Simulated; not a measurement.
# Rb3, r2SCAN: a self-consistent calculation at fixed positions

Program: an electronic-structure code (development build), plane waves with its own PAW datasets. The cell is a crystal's, with a point defect. It was generated, and needn't be a real material.

## Input

Lengths are in Å, energies in eV and positions fractional. Keys for the starting density, mixing and convergence are left out.

```yaml
crystal:
  lattice:
    - [5.844447, 0.012452, -0.02103]
    - [0.010065, 4.705963, -0.007266]
    - [-0.045358, -0.019387, 12.504734]
  atoms:
    - { symbol: Rb, position: [0.043447, 0.244692, 0.143135] }
    - { symbol: Rb, position: [0.453875, 0.746528, 0.634824] }
    - { symbol: Rb, position: [0.936889, 0.761831, 0.34771] }
kpoints:
  mp_grid: { grid: [3, 4, 2], shift: [0.5, 0.0, 0.5] }
magnetization:
  spin_polarized: false
scf:
  occupations: { method: fermi_dirac }
  lower_state_search: "off"
hamiltonian:
  pseudopotentials: { kind: paw }
  xc: r2scan
basis:
  ecutwfc: 500
```

## Result

- Free energy: -9832.9777 eV per cell, -3277.6592 eV per atom (its zero depends on the PAW datasets)
- Energy extrapolated to zero smearing: -9832.9275 eV per cell
- Valence electrons: 27
- k-points at the start of the run: 12
- Spin: not polarised

Electrons near each atom are the smooth valence density's integral over a sphere (radii in Å: Rb 1.40). The spheres may overlap, only waves up to 11 Å⁻¹ are summed, and the values aren't ionic charges.

| Atom | Electrons |
|---|---|
| Rb 1 | 7.44 |
| Rb 2 | 7.43 |
| Rb 3 | 7.45 |

Long-wave Fourier components of the smooth valence density, as its integral over the cell times exp(-iG·r), in electrons:

| h k l | d, Å | Re | Im |
|---|---|---|---|
| 0 0 1 | 12.504 | -5.23 | -7.21 |
| 0 0 2 | 6.252 | -4.82 | -7.29 |
| 1 0 0 | 5.844 | 6.32 | -1.16 |
| 1 0 -1 | 5.309 | 2.51 | 13.2 |
| 1 0 1 | 5.280 | 6.63 | -15.8 |
| 0 1 0 | 4.706 | 0.52 | 6.10 |
| 0 1 -1 | 4.409 | 4.16 | -10.2 |
| 0 1 1 | 4.400 | -4.24 | -11.4 |
| 1 0 -2 | 4.285 | 2.86 | -5.26 |
| 1 0 2 | 4.254 | -7.60 | 4.86 |
| 0 0 3 | 4.168 | 4.98 | -0.66 |
| 0 1 -2 | 3.765 | 4.59 | -1.56 |
| 0 1 2 | 3.754 | -4.90 | -0.94 |
| 1 1 0 | 3.673 | -1.25 | -5.02 |

This state isn't known to be the ground state.
